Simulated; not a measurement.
# TlSm, r2SCAN: a self-consistent calculation at fixed positions

Program: an electronic-structure code (development build), plane waves with its own PAW datasets. The cell is a known structure type with other elements put in, at an estimated volume. It was generated, and needn't be a real material.

## Input

Lengths are in Å, energies in eV and positions fractional. Keys for the starting density, mixing and convergence are left out.

```yaml
crystal:
  lattice:
    - [3.952541, 0.0, 0.0]
    - [0.0, 3.952541, 0.0]
    - [0.0, 0.0, 3.952541]
  atoms:
    - { symbol: Tl, position: [0.0, 0.0, 0.0] }
    - { symbol: Sm, position: [0.5, 0.5, 0.5] }
kpoints:
  mp_grid: { grid: [5, 5, 5], shift: [0.0, 0.0, 0.0] }
magnetization:
  spin_polarized: false
scf:
  occupations: { method: gaussian, width: 0.2045 }
  lower_state_search: "off"
hamiltonian:
  pseudopotentials: { kind: paw }
  xc: r2scan
basis:
  ecutwfc: 500
```

## Result

- Free energy: -19712.1593 eV per cell, -9856.0797 eV per atom (its zero depends on the PAW datasets)
- Energy extrapolated to zero smearing: -19711.9886 eV per cell
- Valence electrons: 29
- k-points at the start of the run: 10
- Spin: not polarised

Electrons near each atom are the smooth valence density's integral over a sphere (radii in Å: Tl 1.40, Sm 1.40). The spheres may overlap, only waves up to 11 Å⁻¹ are summed, and the values aren't ionic charges.

| Atom | Electrons |
|---|---|
| Tl 1 | 11.38 |
| Sm 2 | 13.64 |

Long-wave Fourier components of the smooth valence density, as its integral over the cell times exp(-iG·r), in electrons:

| h k l | d, Å | Re | Im |
|---|---|---|---|
| 0 0 1 | 3.953 | -1.87 | 0.00 |
| 0 1 0 | 3.953 | -1.87 | 0.00 |
| 1 0 0 | 3.953 | -1.87 | 0.00 |
| 0 1 1 | 2.795 | 14.4 | 0.00 |
| 0 1 -1 | 2.795 | 14.4 | 0.00 |
| 1 0 1 | 2.795 | 14.4 | 0.00 |
| 1 0 -1 | 2.795 | 14.4 | 0.00 |
| 1 1 0 | 2.795 | 14.4 | 0.00 |
| 1 -1 0 | 2.795 | 14.4 | 0.00 |
| 1 1 1 | 2.282 | -1.73 | 0.00 |
| 1 1 -1 | 2.282 | -1.73 | 0.00 |
| 1 -1 1 | 2.282 | -1.73 | 0.00 |
| 1 -1 -1 | 2.282 | -1.73 | 0.00 |
| 0 0 2 | 1.976 | 8.73 | 0.00 |

A later search on this cell and these settings reached a state 280 meV per atom lower, so the state above isn't the ground state.
